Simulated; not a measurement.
# ReO6LuSr2, r2SCAN: a self-consistent calculation at fixed positions

Program: an electronic-structure code (development build), plane waves with its own PAW datasets. The cell is a known structure type with other elements put in, at an estimated volume. It was generated, and needn't be a real material.

## Input

Lengths are in Å, energies in eV and positions fractional. Keys for the starting density, mixing and convergence are left out.

```yaml
crystal:
  lattice:
    - [0.0, 4.101398, 4.101398]
    - [4.101398, 0.0, 4.101398]
    - [4.101398, 4.101398, 0.0]
  atoms:
    - { symbol: Re, position: [0.0, 0.0, 0.0] }
    - { symbol: O, position: [0.75, 0.25, 0.25] }
    - { symbol: O, position: [0.25, 0.75, 0.25] }
    - { symbol: O, position: [0.25, 0.75, 0.75] }
    - { symbol: O, position: [0.75, 0.25, 0.75] }
    - { symbol: O, position: [0.25, 0.25, 0.75] }
    - { symbol: O, position: [0.75, 0.75, 0.25] }
    - { symbol: Lu, position: [0.5, 0.5, 0.5] }
    - { symbol: Sr, position: [0.25, 0.25, 0.25] }
    - { symbol: Sr, position: [0.75, 0.75, 0.75] }
kpoints:
  mp_grid: { grid: [4, 4, 4], shift: [0.0, 0.0, 0.0] }
magnetization:
  spin_polarized: false
scf:
  occupations: { method: fermi_dirac }
  lower_state_search: "off"
hamiltonian:
  pseudopotentials: { kind: paw }
  xc: r2scan
basis:
  ecutwfc: 500
```

## Result

- Free energy: -36157.9886 eV per cell, -3615.7989 eV per atom (its zero depends on the PAW datasets)
- Energy extrapolated to zero smearing: -36157.8973 eV per cell
- Valence electrons: 96
- k-points at the start of the run: 8
- Spin: not polarised

Electrons near each atom are the smooth valence density's integral over a sphere (radii in Å: Re 1.40, O 0.95, Lu 1.40, Sr 1.40). The spheres may overlap, only waves up to 11 Å⁻¹ are summed, and the values aren't ionic charges.

| Atom | Electrons |
|---|---|
| Re 1 | 13.78 |
| O 2 | 5.74 |
| O 3 | 5.74 |
| O 4 | 5.74 |
| O 5 | 5.74 |
| O 6 | 5.74 |
| O 7 | 5.74 |
| Lu 8 | 23.87 |
| Sr 9 | 7.95 |
| Sr 10 | 7.95 |

Long-wave Fourier components of the smooth valence density, as its integral over the cell times exp(-iG·r), in electrons:

| h k l | d, Å | Re | Im |
|---|---|---|---|
| 0 0 1 | 4.736 | -9.73 | 0.00 |
| 0 1 0 | 4.736 | -9.73 | 0.00 |
| 1 0 0 | 4.736 | -9.73 | 0.00 |
| 1 1 1 | 4.736 | -9.73 | 0.00 |
| 0 1 1 | 4.101 | 28.4 | 0.00 |
| 1 0 1 | 4.101 | 28.4 | 0.00 |
| 1 1 0 | 4.101 | 28.4 | 0.00 |
| 0 1 -1 | 2.900 | 24.6 | 0.00 |
| 1 0 -1 | 2.900 | 24.6 | 0.00 |
| 1 1 2 | 2.900 | 24.6 | 0.00 |
| 1 -1 0 | 2.900 | 24.6 | 0.00 |
| 1 2 1 | 2.900 | 24.6 | 0.00 |
| 2 1 1 | 2.900 | 24.6 | 0.00 |
| 0 1 2 | 2.473 | -8.81 | 0.00 |

This state isn't known to be the ground state.
